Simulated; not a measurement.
# Li2S8P2O, a composed functional: a self-consistent calculation at fixed positions

Program: an electronic-structure code (development build), plane waves with its own PAW datasets. The cell is a crystal's, with a point defect. It was generated, and needn't be a real material.

## Input

Lengths are in Å, energies in eV and positions fractional. Keys for the starting density, mixing and convergence are left out.

```yaml
crystal:
  lattice:
    - [5.43769, -0.140223, -0.103943]
    - [-0.141722, 5.81965, 0.017342]
    - [-0.16768, 0.027681, 9.022239]
  atoms:
    - { symbol: Li, position: [0.496832, 0.004099, 0.501606] }
    - { symbol: S, position: [0.190762, 0.262489, 0.127149] }
    - { symbol: S, position: [0.780489, 0.733386, 0.122358] }
    - { symbol: S, position: [0.21529, 0.739046, 0.875351] }
    - { symbol: S, position: [0.806029, 0.266505, 0.875875] }
    - { symbol: Li, position: [0.993901, 0.002596, 0.993397] }
    - { symbol: S, position: [0.742728, 0.812792, 0.629169] }
    - { symbol: S, position: [0.268817, 0.205273, 0.625164] }
    - { symbol: S, position: [0.742072, 0.208972, 0.367629] }
    - { symbol: S, position: [0.249658, 0.806931, 0.375683] }
    - { symbol: P, position: [0.996223, 0.502968, 0.002991] }
    - { symbol: P, position: [0.002251, 0.993891, 0.497796] }
    - { symbol: O, position: [0.861549, 0.615549, 0.364235] }
kpoints:
  mp_grid: { grid: [4, 3, 2], shift: [0.0, 0.5, 0.0] }
magnetization:
  spin_polarized: false
scf:
  occupations: { method: fermi_dirac }
  lower_state_search: "off"
hamiltonian:
  pseudopotentials: { kind: paw }
  xc: { exchange: r2scan, correlation: pbesol }
total_charge: -2
basis:
  ecutwfc: 500
```

## Result

- Free energy: -9763.2856 eV per cell, -751.0220 eV per atom (its zero depends on the PAW datasets)
- Energy extrapolated to zero smearing: -9763.1842 eV per cell
- Valence electrons: 72
- k-points at the start of the run: 14
- Spin: not polarised

Electrons near each atom are the smooth valence density's integral over a sphere (radii in Å: Li 1.40, S 1.32, P 1.39, O 0.95). The spheres may overlap, only waves up to 11 Å⁻¹ are summed, and the values aren't ionic charges.

| Atom | Electrons |
|---|---|
| Li 1 | 4.31 |
| S 2 | 5.47 |
| S 3 | 5.29 |
| S 4 | 5.39 |
| S 5 | 5.55 |
| Li 6 | 3.70 |
| S 7 | 5.42 |
| S 8 | 5.41 |
| S 9 | 5.25 |
| S 10 | 5.38 |
| P 11 | 5.38 |
| P 12 | 5.10 |
| O 13 | 5.32 |

Long-wave Fourier components of the smooth valence density, as its integral over the cell times exp(-iG·r), in electrons:

| h k l | d, Å | Re | Im |
|---|---|---|---|
| 0 0 1 | 9.017 | -3.49 | -4.33 |
| 0 1 0 | 5.814 | 5.21 | 3.19 |
| 1 0 0 | 5.430 | 14.7 | 4.15 |
| 0 1 1 | 4.897 | -6.47 | 1.11 |
| 0 1 -1 | 4.876 | -11.0 | -5.60 |
| 1 0 -1 | 4.731 | 3.30 | 0.76 |
| 1 0 1 | 4.576 | 9.64 | -4.96 |
| 0 0 2 | 4.509 | 9.53 | 5.18 |
| 1 -1 0 | 4.071 | -0.60 | -4.72 |
| 1 1 0 | 3.873 | -5.39 | -1.47 |
| 1 -1 -1 | 3.755 | 3.18 | 4.50 |
| 1 -1 1 | 3.668 | -4.44 | 4.21 |
| 1 1 -1 | 3.590 | 4.31 | -4.18 |
| 0 1 2 | 3.571 | 1.27 | -3.53 |

This state isn't known to be the ground state.
